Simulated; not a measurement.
# Al4O6, r2SCAN: a self-consistent calculation at fixed positions

Program: an electronic-structure code (development build), plane waves with its own PAW datasets. The cell is strained, with displaced atoms. It was generated, and needn't be a real material.

## Input

Lengths are in Å, energies in eV and positions fractional. Keys for the starting density, mixing and convergence are left out.

```yaml
crystal:
  lattice:
    - [4.697159, -0.002481, 0.002437]
    - [-2.350728, 4.090923, 0.002586]
    - [0.003652, -2.722451, 4.294975]
  atoms:
    - { symbol: Al, position: [0.361884, 0.724119, 0.050734] }
    - { symbol: Al, position: [0.214588, 0.360952, 0.465535] }
    - { symbol: Al, position: [0.651991, 0.278077, 0.924728] }
    - { symbol: Al, position: [0.861637, 0.715448, 0.575418] }
    - { symbol: O, position: [0.526342, 0.43229, 0.702775] }
    - { symbol: O, position: [0.225154, 0.796487, 0.774167] }
    - { symbol: O, position: [0.983954, 0.235087, 0.790757] }
    - { symbol: O, position: [0.444293, 0.496755, 0.243819] }
    - { symbol: O, position: [0.791667, 0.169367, 0.248763] }
    - { symbol: O, position: [0.086174, 0.868013, 0.268428] }
kpoints:
  mp_grid: { grid: [5, 5, 4], shift: [0.0, 0.0, 0.5] }
magnetization:
  spin_polarized: false
scf:
  occupations: { method: fermi_dirac, width: 0.0962 }
  lower_state_search: "off"
hamiltonian:
  pseudopotentials: { kind: paw }
  xc: r2scan
basis:
  ecutwfc: 500
```

## Result

- Free energy: -5587.4053 eV per cell, -558.7405 eV per atom (its zero depends on the PAW datasets)
- Energy extrapolated to zero smearing: -5587.4053 eV per cell
- Valence electrons: 48
- k-points at the start of the run: 50
- Spin: not polarised

Electrons near each atom are the smooth valence density's integral over a sphere (radii in Å: Al 1.40, O 0.95). The spheres may overlap, only waves up to 11 Å⁻¹ are summed, and the values aren't ionic charges.

| Atom | Electrons |
|---|---|
| Al 1 | 4.39 |
| Al 2 | 5.46 |
| Al 3 | 3.67 |
| Al 4 | 3.72 |
| O 5 | 6.04 |
| O 6 | 6.04 |
| O 7 | 6.00 |
| O 8 | 5.98 |
| O 9 | 5.91 |
| O 10 | 5.92 |

Long-wave Fourier components of the smooth valence density, as its integral over the cell times exp(-iG·r), in electrons:

| h k l | d, Å | Re | Im |
|---|---|---|---|
| 0 0 1 | 4.298 | 0.18 | -0.16 |
| 0 1 -1 | 3.896 | 0.17 | 3.01 |
| 1 -1 0 | 3.886 | 1.70 | 0.35 |
| 1 0 0 | 3.885 | 1.51 | -3.36 |
| 0 1 0 | 3.456 | -2.66 | -2.91 |
| 1 -1 1 | 3.445 | -2.62 | -0.17 |
| 1 0 -1 | 3.439 | -2.42 | -0.51 |
| 1 0 1 | 2.529 | 4.68 | -0.37 |
| 0 1 -2 | 2.529 | 1.36 | -1.57 |
| 1 -1 -1 | 2.528 | -2.24 | 4.13 |
| 1 -2 1 | 2.359 | -11.8 | 1.21 |
| 1 1 -1 | 2.357 | -6.89 | 1.35 |
| 2 -1 0 | 2.349 | -12.5 | 1.57 |
| 0 1 1 | 2.183 | 1.67 | -2.57 |

This state isn't known to be the ground state.
